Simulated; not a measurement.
# Zn3Sb2, a composed functional: a self-consistent calculation at fixed positions

Program: an electronic-structure code (development build), plane waves with its own PAW datasets. The cell is a known structure type with other elements put in, at an estimated volume, with no exact symmetry. It was generated, and needn't be a real material.

## Input

Lengths are in Å, energies in eV and positions fractional. Keys for the starting density, mixing and convergence are left out.

```yaml
crystal:
  lattice:
    - [4.5805928, -0.00077218, 0.00026706]
    - [-2.29096455, 3.96735559, 0.00045811]
    - [0.0004221, 0.00108025, 7.2417206]
  atoms:
    - { symbol: Zn, position: [0.3584, 0.705732, 0.639313] }
    - { symbol: Zn, position: [0.674737, 0.331917, 0.384994] }
    - { symbol: Sb, position: [0.298778, 0.662198, 0.223845] }
    - { symbol: Sb, position: [0.664942, 0.34961, 0.765433] }
    - { symbol: Zn, position: [0.994957, 0.012113, 0.016844] }
kpoints:
  mp_grid: { grid: [3, 3, 2], shift: [0, 0, 0] }
magnetization:
  spin_polarized: false
scf:
  occupations: { method: fermi_dirac }
hamiltonian:
  pseudopotentials: { kind: paw }
  xc:
    exchange: pbe
    correlation: pbe
    exx: { coeff: 0.266, omega: 0.322 }
basis:
  ecutwfc: 420
```

## Result

The hybrid ran on the mesh above. Its free energy and density were then corrected to a 5×5×3 mesh, by adding the change that a PBE run showed between the two meshes.

- Free energy: -22934.2027 eV per cell, -4586.8405 eV per atom (its zero depends on the PAW datasets)
- Valence electrons: 66
- k-points at the start of the run: 10
- Spin: not polarised

Electrons near each atom are the smooth valence density's integral over a sphere (radii in Å: Zn 1.40, Sb 1.40). The spheres may overlap, only waves up to 11 Å⁻¹ are summed, and the values aren't ionic charges.

| Atom | Electrons |
|---|---|
| Zn 1 | 11.00 |
| Zn 2 | 11.00 |
| Sb 3 | 13.06 |
| Sb 4 | 13.10 |
| Zn 5 | 10.80 |

Long-wave Fourier components of the smooth valence density, as its integral over the cell times exp(-iG·r), in electrons:

| h k l | d, Å | Re | Im |
|---|---|---|---|
| 0 0 1 | 7.242 | -0.90 | 0.13 |
| 1 -1 0 | 3.967 | -12.7 | -0.88 |
| 0 1 0 | 3.967 | -9.84 | 0.58 |
| 1 0 0 | 3.966 | -9.60 | 0.38 |
| 0 0 2 | 3.621 | -11.2 | -3.24 |
| 0 1 1 | 3.480 | 16.8 | -0.32 |
| 1 -1 -1 | 3.480 | 8.66 | 1.43 |
| 1 -1 1 | 3.479 | 20.4 | 3.05 |
| 1 0 1 | 3.479 | 7.63 | -6.72 |
| 0 1 -1 | 3.479 | 8.08 | 0.84 |
| 1 0 -1 | 3.478 | 21.8 | 2.73 |
| 0 1 2 | 2.675 | 33.7 | -5.84 |
| 1 -1 -2 | 2.675 | -0.38 | 0.75 |
| 1 0 2 | 2.675 | -2.30 | 2.35 |

This state isn't known to be the ground state.
